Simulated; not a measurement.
# O8S4, r2SCAN: a self-consistent calculation at fixed positions

Program: an electronic-structure code (development build), plane waves with its own PAW datasets. The cell is a known structure type with other elements put in, then strained and with its atoms displaced. It was generated, and needn't be a real material.

## Input

Lengths are in Å, energies in eV and positions fractional. Keys for the starting density, mixing and convergence are left out.

```yaml
crystal:
  lattice:
    - [4.858861, -0.040698, 0.036194]
    - [-0.035869, 4.298032, 0.004528]
    - [0.053739, 0.007628, 7.281025]
  atoms:
    - { symbol: O, position: [0.250762, 0.151403, 0.84095] }
    - { symbol: O, position: [0.752607, 0.848694, 0.340584] }
    - { symbol: O, position: [0.758004, 0.156894, 0.834333] }
    - { symbol: O, position: [0.244597, 0.843168, 0.341873] }
    - { symbol: O, position: [0.509094, 0.620362, 0.959303] }
    - { symbol: O, position: [0.506194, 0.371624, 0.459488] }
    - { symbol: O, position: [0.999014, 0.744365, 0.67029] }
    - { symbol: O, position: [0.004681, 0.248915, 0.173003] }
    - { symbol: S, position: [0.502483, 0.251493, 0.997926] }
    - { symbol: S, position: [0.497709, 0.74945, 0.498644] }
    - { symbol: S, position: [0.997855, 0.130635, 0.374099] }
    - { symbol: S, position: [0.007803, 0.893009, 0.877322] }
kpoints:
  mp_grid: { grid: [4, 4, 3], shift: [0.0, 0.5, 0.0] }
magnetization:
  spin_polarized: false
scf:
  occupations: { method: fermi_dirac, width: 0.0239 }
  lower_state_search: "off"
hamiltonian:
  pseudopotentials: { kind: paw }
  xc: r2scan
basis:
  ecutwfc: 500
```

## Result

- Free energy: -8159.1999 eV per cell, -679.9333 eV per atom (its zero depends on the PAW datasets)
- Energy extrapolated to zero smearing: -8159.1999 eV per cell
- Valence electrons: 72
- k-points at the start of the run: 24
- Spin: not polarised

Electrons near each atom are the smooth valence density's integral over a sphere (radii in Å: O 0.95, S 1.32). The spheres may overlap, only waves up to 11 Å⁻¹ are summed, and the values aren't ionic charges.

| Atom | Electrons |
|---|---|
| O 1 | 5.85 |
| O 2 | 5.79 |
| O 3 | 5.76 |
| O 4 | 5.75 |
| O 5 | 5.70 |
| O 6 | 5.66 |
| O 7 | 5.68 |
| O 8 | 5.79 |
| S 9 | 6.27 |
| S 10 | 6.20 |
| S 11 | 6.61 |
| S 12 | 6.63 |

Long-wave Fourier components of the smooth valence density, as its integral over the cell times exp(-iG·r), in electrons:

| h k l | d, Å | Re | Im |
|---|---|---|---|
| 0 0 1 | 7.280 | -0.28 | 0.05 |
| 1 0 0 | 4.858 | 0.55 | 0.26 |
| 0 1 0 | 4.298 | 9.22 | -0.52 |
| 1 0 1 | 4.069 | -0.17 | -0.29 |
| 1 0 -1 | 4.013 | 0.11 | -0.07 |
| 0 1 1 | 3.705 | 0.30 | -9.50 |
| 0 1 -1 | 3.697 | -0.18 | -9.49 |
| 0 0 2 | 3.640 | 0.75 | 19.8 |
| 1 -1 0 | 3.246 | 10.1 | -0.33 |
| 1 1 0 | 3.192 | 10.3 | -0.47 |
| 1 -1 1 | 2.974 | 9.13 | 3.11 |
| 1 -1 -1 | 2.956 | -7.32 | 3.41 |
| 1 1 1 | 2.936 | -7.64 | -3.83 |
| 1 0 2 | 2.934 | -16.7 | -6.62 |

This state isn't known to be the ground state.
